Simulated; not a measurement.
# SmCl2, PBE +U with spin-orbit coupling: a self-consistent calculation at fixed positions

Program: an electronic-structure code (development build), plane waves with its own PAW datasets. The cell is a known structure type with other elements put in, at an estimated volume, with no exact symmetry. It was generated, and needn't be a real material.

## Input

Lengths are in Å, energies in eV and positions fractional. Keys for the starting density, mixing and convergence are left out.

```yaml
crystal:
  lattice:
    - [0.0, 3.47600508, 3.47600508]
    - [3.47600508, 0.0, 3.47600508]
    - [3.47600508, 3.47600508, 0.0]
  atoms:
    - { symbol: Sm, position: [0.986572192, 0.0029926, 0.996069509] }
    - { symbol: Cl, position: [0.23861536, 0.235401047, 0.261991987] }
    - { symbol: Cl, position: [0.740896292, 0.759304495, 0.751612123] }
kpoints:
  mp_grid: { grid: [5, 5, 5], shift: [0.0, 0.0, 0.0] }
magnetization:
  noncollinear: true
  spin_orbit: true
scf:
  occupations: { method: fermi_dirac, width: 0.0302 }
hamiltonian:
  pseudopotentials: { kind: paw_fr }
  xc: pbe
  hubbard:
    projectors: all-electron-ortho-atomic
    sites: [{ species: Sm, l: f, u_eff: 3.2 }]
    double_counting: amf
basis:
  ecutwfc: 420
```

## Result

- Free energy: -10420.0794 eV per cell, -3473.3598 eV per atom (its zero depends on the PAW datasets)
- Energy extrapolated to zero smearing: -10420.0794 eV per cell
- Valence electrons: 30
- k-points at the start of the run: 63
- Spin: spinor wavefunctions, with every site's spin moment under 0.01 μB

Electrons near each atom are the smooth valence density's integral over a sphere (radii in Å: Sm 1.40, Cl 1.28). The spheres may overlap, only waves up to 11 Å⁻¹ are summed, and the values aren't ionic charges.

| Atom | Electrons |
|---|---|
| Sm 1 | 13.72 |
| Cl 2 | 6.26 |
| Cl 3 | 6.26 |

Eigenvalues of the Hubbard occupation matrices (spin and orbital together):

- Sm 1 4f: 0.00 0.00 0.00 0.00 0.00 0.00 0.01 0.01 0.99 0.99 0.99 0.99 1.00 1.00

Long-wave Fourier components of the smooth valence density, as its integral over the cell times exp(-iG·r), in electrons:

| h k l | d, Å | Re | Im |
|---|---|---|---|
| 0 1 0 | 4.014 | 11.7 | -0.19 |
| 1 0 0 | 4.014 | 11.0 | 0.93 |
| 0 0 1 | 4.014 | 10.7 | 0.28 |
| 1 1 1 | 4.014 | 10.5 | 0.97 |
| 0 1 1 | 3.476 | 1.47 | 0.29 |
| 1 0 1 | 3.476 | 1.41 | 0.91 |
| 1 1 0 | 3.476 | 1.50 | -0.04 |
| 1 -1 0 | 2.458 | 12.1 | 0.98 |
| 0 1 -1 | 2.458 | 12.1 | -0.02 |
| 1 0 -1 | 2.458 | 12.1 | 0.96 |
| 1 1 2 | 2.458 | 12.1 | 0.80 |
| 1 2 1 | 2.458 | 12.1 | 0.78 |
| 2 1 1 | 2.458 | 12.0 | 1.76 |
| 0 1 2 | 2.096 | 5.68 | 0.17 |

A later search on this cell and these settings reached a state 485 meV per atom lower, so the state above isn't the ground state. An open f shell has many self-consistent states, and a run often ends in a higher one.
